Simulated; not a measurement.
# CoI2, a composed functional: a self-consistent calculation at fixed positions

Program: an electronic-structure code (development build), plane waves with its own PAW datasets. The cell is a slab in vacuum. It was generated, and needn't be a real material.

## Input

Lengths are in Å, energies in eV and positions fractional. Keys for the starting density, mixing and convergence are left out.

```yaml
crystal:
  lattice:
    - [6.660426, 0.0, 0.0]
    - [-0.045591, 3.71574, 0.0]
    - [0.0, 0.0, 19.25024519]
  atoms:
    - { symbol: Co, position: [0.035685, 0.465926, 0.55844718] }
    - { symbol: I, position: [0.26073, 0.437476, 0.44155282] }
    - { symbol: I, position: [0.763729, 0.927, 0.48778318] }
kpoints:
  mp_grid: { grid: [3, 5, 1], shift: [0.0, 0.5, 0.0] }
magnetization:
  spin_polarized: false
scf:
  occupations: { method: fermi_dirac }
  lower_state_search: "off"
hamiltonian:
  pseudopotentials: { kind: paw }
  xc: { exchange: b88, correlation: lda }
efield:
  axis: 3
  dipole_correction: true
basis:
  ecutwfc: 420
```

## Result

- Free energy: -20352.2874 eV per cell, -6784.0958 eV per atom (its zero depends on the PAW datasets)
- Energy extrapolated to zero smearing: -20352.1434 eV per cell
- Valence electrons: 51
- k-points at the start of the run: 8
- Spin: not polarised

Electrons near each atom are the smooth valence density's integral over a sphere (radii in Å: Co 1.39, I 1.40). The spheres may overlap, only waves up to 11 Å⁻¹ are summed, and the values aren't ionic charges.

| Atom | Electrons |
|---|---|
| Co 1 | 15.95 |
| I 2 | 15.01 |
| I 3 | 15.00 |

Long-wave Fourier components of the smooth valence density, as the integral over the cell of the density times exp(-iG·r), in electrons:

| h k l | d, Å | Re | Im |
|---|---|---|---|
| 0 0 1 | 19.250 | -48.1 | -1.31 |
| 0 0 2 | 9.625 | 39.9 | 2.26 |
| 1 0 0 | 6.660 | 15.6 | -3.51 |
| 0 0 3 | 6.417 | -28.5 | -2.70 |
| 1 0 1 | 6.294 | -17.5 | 7.96 |
| 1 0 -1 | 6.294 | -11.6 | -3.33 |
| 1 0 2 | 5.477 | 16.7 | -9.36 |
| 1 0 -2 | 5.477 | 6.42 | 11.2 |
| 0 0 4 | 4.813 | 16.0 | 2.72 |
| 1 0 3 | 4.621 | -13.2 | 7.83 |
| 1 0 -3 | 4.621 | -1.23 | -18.6 |
| 1 0 4 | 3.901 | 7.79 | -4.08 |
| 1 0 -4 | 3.901 | -3.09 | 24.0 |
| 0 0 5 | 3.850 | -4.54 | -2.61 |

This state isn't known to be the ground state. Spin polarisation was switched off, and a magnetic state may lie much lower.
